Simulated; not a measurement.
# Tb, PBE0: a self-consistent calculation at fixed positions

Program: an electronic-structure code (development build), plane waves with its own PAW datasets. The cell is a known structure type with other elements put in, at an estimated volume. It was generated, and needn't be a real material.

## Input

Lengths are in Å, energies in eV and positions fractional. Keys for the starting density, mixing and convergence are left out.

```yaml
crystal:
  lattice:
    - [-1.97057, 1.97057, 1.97057]
    - [1.97057, -1.97057, 1.97057]
    - [1.97057, 1.97057, -1.97057]
  atoms:
    - { symbol: Tb, position: [0.0, 0.0, 0.0] }
kpoints:
  mp_grid: { grid: [4, 4, 4], shift: [0, 0, 0] }
magnetization:
  spin_polarized: false
scf:
  occupations: { method: cold, width: 0.1147 }
hamiltonian:
  pseudopotentials: { kind: paw }
  xc: pbe0
basis:
  ecutwfc: 420
```

## Result

The hybrid ran on the mesh above. Its free energy and density were then corrected to a 6×6×6 mesh, by adding the change that a PBE run showed between the two meshes.

- Free energy: -9936.4410 eV per cell, -9936.4410 eV per atom (its zero depends on the PAW datasets)
- Valence electrons: 19
- Spin: not polarised

Electrons near each atom are the smooth valence density's integral over a sphere (radii in Å: Tb 1.40). The spheres may overlap, only waves up to 11 Å⁻¹ are summed, and the values aren't ionic charges.

| Atom | Electrons |
|---|---|
| Tb 1 | 16.73 |

Long-wave Fourier components of the smooth valence density, as its integral over the cell times exp(-iG·r), in electrons:

| h k l | d, Å | Re | Im |
|---|---|---|---|
| 1 0 0 | 2.787 | 10.8 | 0.00 |
| 0 0 1 | 2.787 | 10.8 | 0.00 |
| 0 1 0 | 2.787 | 10.8 | 0.00 |
| 0 1 -1 | 2.787 | 10.8 | 0.00 |
| 1 0 -1 | 2.787 | 10.8 | 0.00 |
| 1 -1 0 | 2.787 | 10.8 | 0.00 |
| 1 1 -1 | 1.971 | 7.61 | 0.00 |
| 1 -1 1 | 1.971 | 7.61 | 0.00 |
| 1 -1 -1 | 1.971 | 7.65 | 0.00 |
| 1 1 0 | 1.609 | 5.33 | 0.00 |
| 1 0 1 | 1.609 | 5.34 | 0.00 |
| 1 1 -2 | 1.609 | 5.33 | 0.00 |
| 2 0 -1 | 1.609 | 5.33 | 0.00 |
| 0 1 1 | 1.609 | 5.33 | 0.00 |

A later search on this cell and these settings reached a lower state, so the state above isn't the ground state.
